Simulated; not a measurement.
# Ag2Pd2S4, r2SCAN: a self-consistent calculation at fixed positions

Program: an electronic-structure code (development build), plane waves with its own PAW datasets. The cell is a known structure type with other elements put in, then strained and with its atoms displaced. It was generated, and needn't be a real material.

## Input

Lengths are in Å, energies in eV and positions fractional. Keys for the starting density, mixing and convergence are left out.

```yaml
crystal:
  lattice:
    - [-0.024366, 5.294573, -0.004073]
    - [5.293386, -0.024366, 0.033313]
    - [2.597804, 2.639591, -5.834994]
  atoms:
    - { symbol: Ag, position: [0.489336, 0.507916, 0.002373] }
    - { symbol: Ag, position: [0.254064, 0.74808, 0.49529] }
    - { symbol: Pd, position: [0.002617, 0.991296, 0.988497] }
    - { symbol: Pd, position: [0.735234, 0.253798, 0.489707] }
    - { symbol: S, position: [0.293201, 0.286157, 0.424068] }
    - { symbol: S, position: [0.043427, 0.525119, 0.933797] }
    - { symbol: S, position: [0.479087, 0.956187, 0.071296] }
    - { symbol: S, position: [0.719002, 0.724799, 0.565774] }
kpoints:
  mp_grid: { grid: [4, 4, 3], shift: [0.5, 0.0, 0.0] }
magnetization:
  spin_polarized: false
scf:
  occupations: { method: fermi_dirac, width: 0.0405 }
  lower_state_search: "off"
hamiltonian:
  pseudopotentials: { kind: paw }
  xc: r2scan
basis:
  ecutwfc: 500
```

## Result

- Free energy: -32801.4078 eV per cell, -4100.1760 eV per atom (its zero depends on the PAW datasets)
- Energy extrapolated to zero smearing: -32801.3920 eV per cell
- Valence electrons: 98
- k-points at the start of the run: 24
- Spin: not polarised

Electrons near each atom are the smooth valence density's integral over a sphere (radii in Å: Ag 1.40, Pd 1.40, S 1.32). The spheres may overlap, only waves up to 11 Å⁻¹ are summed, and the values aren't ionic charges.

| Atom | Electrons |
|---|---|
| Ag 1 | 18.04 |
| Ag 2 | 18.01 |
| Pd 3 | 16.93 |
| Pd 4 | 16.93 |
| S 5 | 5.19 |
| S 6 | 5.16 |
| S 7 | 5.18 |
| S 8 | 5.15 |

Long-wave Fourier components of the smooth valence density, as its integral over the cell times exp(-iG·r), in electrons:

| h k l | d, Å | Re | Im |
|---|---|---|---|
| 0 0 1 | 5.849 | 0.05 | -1.05 |
| 0 1 0 | 4.845 | -3.28 | 4.50 |
| 1 0 1 | 4.826 | -0.30 | 3.12 |
| 1 0 0 | 4.821 | -4.83 | -3.95 |
| 0 1 1 | 4.800 | -3.07 | 0.12 |
| 1 -1 0 | 3.760 | 0.02 | 0.57 |
| 1 1 1 | 3.726 | 0.04 | -0.60 |
| 1 -1 1 | 3.178 | 40.0 | 4.04 |
| 0 1 -1 | 3.159 | 2.93 | 2.37 |
| 1 1 0 | 3.154 | 40.0 | 1.81 |
| 1 -1 -1 | 3.149 | 39.9 | 0.51 |
| 1 0 2 | 3.142 | 0.45 | 3.27 |
| 1 0 -1 | 3.138 | 3.38 | -4.68 |
| 1 1 2 | 3.132 | 39.6 | 5.28 |

This state isn't known to be the ground state.
